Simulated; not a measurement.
# Nd16Zn16, PBE: a self-consistent calculation at fixed positions

Program: an electronic-structure code (development build), plane waves with its own PAW datasets. The cell is strained, with displaced atoms. It was generated, and needn't be a real material.

## Input

Lengths are in Å, energies in eV and positions fractional. Keys for the starting density, mixing and convergence are left out.

```yaml
crystal:
  lattice:
    - [7.052044, 3.633638, 0.238342]
    - [0.107532, 7.290554, 3.725206]
    - [0.223995, -7.000242, 10.594995]
  atoms:
    - { symbol: Nd, position: [0.972631, 0.99131, 0.999197] }
    - { symbol: Nd, position: [0.977791, 0.292063, 0.249816] }
    - { symbol: Nd, position: [0.00058, 0.461884, 0.507278] }
    - { symbol: Nd, position: [0.999381, 0.750324, 0.754131] }
    - { symbol: Nd, position: [0.004812, 0.603638, 0.135668] }
    - { symbol: Nd, position: [0.006382, 0.856888, 0.356519] }
    - { symbol: Nd, position: [0.026731, 0.110338, 0.620403] }
    - { symbol: Nd, position: [0.999073, 0.370691, 0.871465] }
    - { symbol: Nd, position: [0.518217, 0.425414, 0.183113] }
    - { symbol: Nd, position: [0.466834, 0.725005, 0.440335] }
    - { symbol: Nd, position: [0.494245, 0.920146, 0.689886] }
    - { symbol: Nd, position: [0.503263, 0.200249, 0.944175] }
    - { symbol: Nd, position: [0.477747, 0.825894, 0.049272] }
    - { symbol: Nd, position: [0.513848, 0.078438, 0.326967] }
    - { symbol: Nd, position: [0.488624, 0.299168, 0.570105] }
    - { symbol: Nd, position: [0.490753, 0.576123, 0.801788] }
    - { symbol: Zn, position: [0.261587, 0.214788, 0.093039] }
    - { symbol: Zn, position: [0.247793, 0.472395, 0.351264] }
    - { symbol: Zn, position: [0.267189, 0.717319, 0.602255] }
    - { symbol: Zn, position: [0.263238, 0.943535, 0.850562] }
    - { symbol: Zn, position: [0.246061, 0.866847, 0.227838] }
    - { symbol: Zn, position: [0.248229, 0.107302, 0.475568] }
    - { symbol: Zn, position: [0.260118, 0.350167, 0.741276] }
    - { symbol: Zn, position: [0.229941, 0.588136, 0.969604] }
    - { symbol: Zn, position: [0.760676, 0.401281, 0.018976] }
    - { symbol: Zn, position: [0.727735, 0.645563, 0.260124] }
    - { symbol: Zn, position: [0.772581, 0.888425, 0.523667] }
    - { symbol: Zn, position: [0.76418, 0.143745, 0.786336] }
    - { symbol: Zn, position: [0.768331, 0.026944, 0.177401] }
    - { symbol: Zn, position: [0.748352, 0.292519, 0.416454] }
    - { symbol: Zn, position: [0.741541, 0.545063, 0.665837] }
    - { symbol: Zn, position: [0.736032, 0.784028, 0.915248] }
kpoints:
  mp_grid: { grid: [3, 3, 2], shift: [0.0, 0.0, 0.0] }
magnetization:
  spin_polarized: false
scf:
  occupations: { method: fermi_dirac }
  lower_state_search: "off"
hamiltonian:
  pseudopotentials: { kind: paw }
  xc: pbe
basis:
  ecutwfc: 420
```

## Result

- Free energy: -170381.7266 eV per cell, -5324.4290 eV per atom (its zero depends on the PAW datasets)
- Energy extrapolated to zero smearing: -170377.2460 eV per cell
- Valence electrons: 416
- k-points at the start of the run: 10
- Spin: not polarised

Electrons near each atom are the smooth valence density's integral over a sphere (radii in Å: Nd 1.40, Zn 1.40). The spheres may overlap, only waves up to 11 Å⁻¹ are summed, and the values aren't ionic charges.

| Atom | Electrons |
|---|---|
| Nd 1 | 11.61 |
| Nd 2 | 11.68 |
| Nd 3 | 11.64 |
| Nd 4 | 11.62 |
| Nd 5 | 11.64 |
| Nd 6 | 11.65 |
| Nd 7 | 11.63 |
| Nd 8 | 11.62 |
| Nd 9 | 11.62 |
| Nd 10 | 11.62 |
| Nd 11 | 11.64 |
| Nd 12 | 11.63 |
| Nd 13 | 11.62 |
| Nd 14 | 11.62 |
| Nd 15 | 11.60 |
| Nd 16 | 11.68 |
| Zn 17 | 11.28 |
| Zn 18 | 11.32 |
| Zn 19 | 11.37 |
| Zn 20 | 11.37 |
| Zn 21 | 11.25 |
| Zn 22 | 11.45 |
| Zn 23 | 11.36 |
| Zn 24 | 11.28 |
| Zn 25 | 11.31 |
| Zn 26 | 11.35 |
| Zn 27 | 11.24 |
| Zn 28 | 11.27 |
| Zn 29 | 11.37 |
| Zn 30 | 11.27 |
| Zn 31 | 11.34 |
| Zn 32 | 11.31 |

Long-wave Fourier components of the smooth valence density, as its integral over the cell times exp(-iG·r), in electrons:

| h k l | d, Å | Re | Im |
|---|---|---|---|
| 0 0 1 | 12.410 | 2.16 | 2.18 |
| 0 1 0 | 7.379 | -1.46 | 0.70 |
| 1 0 0 | 7.034 | -0.24 | -2.72 |
| 1 1 0 | 6.692 | -1.35 | -3.53 |
| 1 0 -1 | 6.663 | -4.12 | 9.87 |
| 1 1 -1 | 6.433 | -3.90 | 2.48 |
| 0 1 -1 | 6.404 | 2.09 | 1.14 |
| 0 1 1 | 6.282 | -8.06 | 1.20 |
| 0 0 2 | 6.205 | -2.78 | 3.96 |
| 1 0 1 | 5.690 | 6.44 | 0.68 |
| 1 1 1 | 5.464 | 3.20 | 5.01 |
| 1 0 -2 | 5.142 | -3.00 | -4.00 |
| 1 1 -2 | 5.065 | 0.66 | -2.93 |
| 0 1 -2 | 4.801 | 5.03 | -10.5 |

This state isn't known to be the ground state.
